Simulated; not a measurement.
# IrMn3NNdBi2O4Cl, PBE: a self-consistent calculation at fixed positions

Program: an electronic-structure code (development build), plane waves with its own PAW datasets. The cell is a stack of two films. It was generated, and needn't be a real material.

## Input

Lengths are in Å, energies in eV and positions fractional. Keys for the starting density, mixing and convergence are left out.

```yaml
crystal:
  lattice:
    - [3.903063, -0.000675, 0.001245]
    - [0.000675, -3.900023, 0.00042]
    - [0.004325, -0.001458, 13.547929]
  atoms:
    - { symbol: Ir, position: [0.768089, 0.426577, 0.219268] }
    - { symbol: Mn, position: [0.279929, 0.426542, 0.074287] }
    - { symbol: Mn, position: [0.777921, 0.928954, 0.075967] }
    - { symbol: Mn, position: [0.296875, 0.948964, 0.215876] }
    - { symbol: "N", position: [0.270978, 0.913885, 0.070224] }
    - { symbol: Nd, position: [0.436089, 0.126659, 0.46168] }
    - { symbol: Bi, position: [0.927169, 0.646339, 0.928149] }
    - { symbol: Bi, position: [0.93241, 0.635133, 0.642217] }
    - { symbol: O, position: [0.421937, 0.64366, 0.344263] }
    - { symbol: O, position: [0.936446, 0.127754, 0.34812] }
    - { symbol: O, position: [0.398482, 0.624349, 0.56214] }
    - { symbol: O, position: [0.944959, 0.138086, 0.565163] }
    - { symbol: Cl, position: [0.433343, 0.152774, 0.785082] }
kpoints:
  mp_grid: { grid: [5, 5, 2], shift: [0.5, 0.5, 0.0] }
magnetization:
  spin_polarized: false
scf:
  occupations: { method: fermi_dirac }
  lower_state_search: "off"
hamiltonian:
  pseudopotentials: { kind: paw }
  xc: pbe
basis:
  ecutwfc: 420
```

## Result

- Free energy: -59488.6349 eV per cell, -4576.0488 eV per atom (its zero depends on the PAW datasets)
- Energy extrapolated to zero smearing: -59488.2210 eV per cell
- Valence electrons: 142
- k-points at the start of the run: 26
- Spin: not polarised

Electrons near each atom are the smooth valence density's integral over a sphere (radii in Å: Ir 1.40, Mn 1.40, N 1.02, Nd 1.40, Bi 1.40, O 0.95, Cl 1.28). The spheres may overlap, only waves up to 11 Å⁻¹ are summed, and the values aren't ionic charges.

| Atom | Electrons |
|---|---|
| Ir 1 | 15.72 |
| Mn 2 | 15.05 |
| Mn 3 | 15.20 |
| Mn 4 | 14.60 |
| N 5 | 5.04 |
| Nd 6 | 11.51 |
| Bi 7 | 12.92 |
| Bi 8 | 12.76 |
| O 9 | 5.50 |
| O 10 | 5.51 |
| O 11 | 5.72 |
| O 12 | 5.71 |
| Cl 13 | 6.17 |

Long-wave Fourier components of the smooth valence density, as its integral over the cell times exp(-iG·r), in electrons:

| h k l | d, Å | Re | Im |
|---|---|---|---|
| 0 0 1 | 13.548 | 11.7 | -30.2 |
| 0 0 2 | 6.774 | 6.47 | -29.2 |
| 0 0 3 | 4.516 | -1.79 | 4.42 |
| 1 0 0 | 3.903 | 3.83 | -1.61 |
| 0 1 0 | 3.900 | 0.01 | 5.44 |
| 1 0 1 | 3.751 | 2.44 | 12.8 |
| 1 0 -1 | 3.750 | 11.6 | -8.72 |
| 0 1 1 | 3.748 | -10.0 | 0.40 |
| 0 1 -1 | 3.748 | 3.81 | 17.4 |
| 0 0 4 | 3.387 | -3.24 | -9.12 |
| 1 0 2 | 3.383 | 1.47 | -8.40 |
| 1 0 -2 | 3.381 | 3.09 | 2.25 |
| 0 1 2 | 3.380 | 6.79 | 5.35 |
| 0 1 -2 | 3.380 | -3.64 | 1.02 |

This state isn't known to be the ground state.
